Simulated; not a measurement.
# S2Br6, PBE: a self-consistent calculation at fixed positions

Program: an electronic-structure code (development build), plane waves with its own PAW datasets. The cell is a known structure type with other elements put in, then strained and with its atoms displaced. It was generated, and needn't be a real material.

## Input

Lengths are in Å, energies in eV and positions fractional. Keys for the starting density, mixing and convergence are left out.

```yaml
crystal:
  lattice:
    - [6.6097, -0.002119, 0.033554]
    - [3.306705, -5.997235, 0.024908]
    - [2.114945, 0.008073, -6.367992]
  atoms:
    - { symbol: S, position: [0.144809, 0.698641, 0.018699] }
    - { symbol: S, position: [0.842768, 0.332671, 0.030271] }
    - { symbol: Br, position: [0.231486, 0.008035, 0.744065] }
    - { symbol: Br, position: [0.75282, 0.012065, 0.266727] }
    - { symbol: Br, position: [0.951939, 0.631701, 0.769954] }
    - { symbol: Br, position: [0.430175, 0.646754, 0.23718] }
    - { symbol: Br, position: [0.04862, 0.363191, 0.278871] }
    - { symbol: Br, position: [0.572169, 0.351338, 0.772277] }
kpoints:
  mp_grid: { grid: [3, 3, 3], shift: [0.0, 0.5, 0.5] }
magnetization:
  spin_polarized: false
scf:
  occupations: { method: fermi_dirac }
  lower_state_search: "off"
hamiltonian:
  pseudopotentials: { kind: paw }
  xc: pbe
basis:
  ecutwfc: 420
```

## Result

- Free energy: -18500.7132 eV per cell, -2312.5892 eV per atom (its zero depends on the PAW datasets)
- Energy extrapolated to zero smearing: -18500.5990 eV per cell
- Valence electrons: 54
- k-points at the start of the run: 14
- Spin: not polarised

Electrons near each atom are the smooth valence density's integral over a sphere (radii in Å: S 1.32, Br 1.40). The spheres may overlap, only waves up to 11 Å⁻¹ are summed, and the values aren't ionic charges.

| Atom | Electrons |
|---|---|
| S 1 | 4.84 |
| S 2 | 4.84 |
| Br 3 | 5.87 |
| Br 4 | 5.87 |
| Br 5 | 5.89 |
| Br 6 | 5.90 |
| Br 7 | 5.89 |
| Br 8 | 5.87 |

Long-wave Fourier components of the smooth valence density, as its integral over the cell times exp(-iG·r), in electrons:

| h k l | d, Å | Re | Im |
|---|---|---|---|
| 0 0 1 | 6.379 | 9.70 | -1.33 |
| 0 1 0 | 5.996 | -6.69 | -0.53 |
| 1 1 0 | 5.569 | 5.69 | -0.43 |
| 1 0 0 | 5.562 | 6.45 | 0.28 |
| 1 0 1 | 4.918 | 6.42 | 0.16 |
| 1 1 1 | 4.914 | 5.17 | -0.41 |
| 0 1 -1 | 4.375 | -4.34 | 0.73 |
| 0 1 1 | 4.363 | -3.89 | 1.67 |
| 1 1 -1 | 3.721 | 3.98 | 0.99 |
| 1 0 -1 | 3.715 | 0.36 | 0.44 |
| 1 2 0 | 3.375 | -4.89 | 0.81 |
| 1 -1 0 | 3.370 | -6.64 | -0.69 |
| 2 1 1 | 3.246 | 4.93 | -0.73 |
| 1 -1 1 | 3.212 | 12.9 | -0.66 |

This state isn't known to be the ground state.
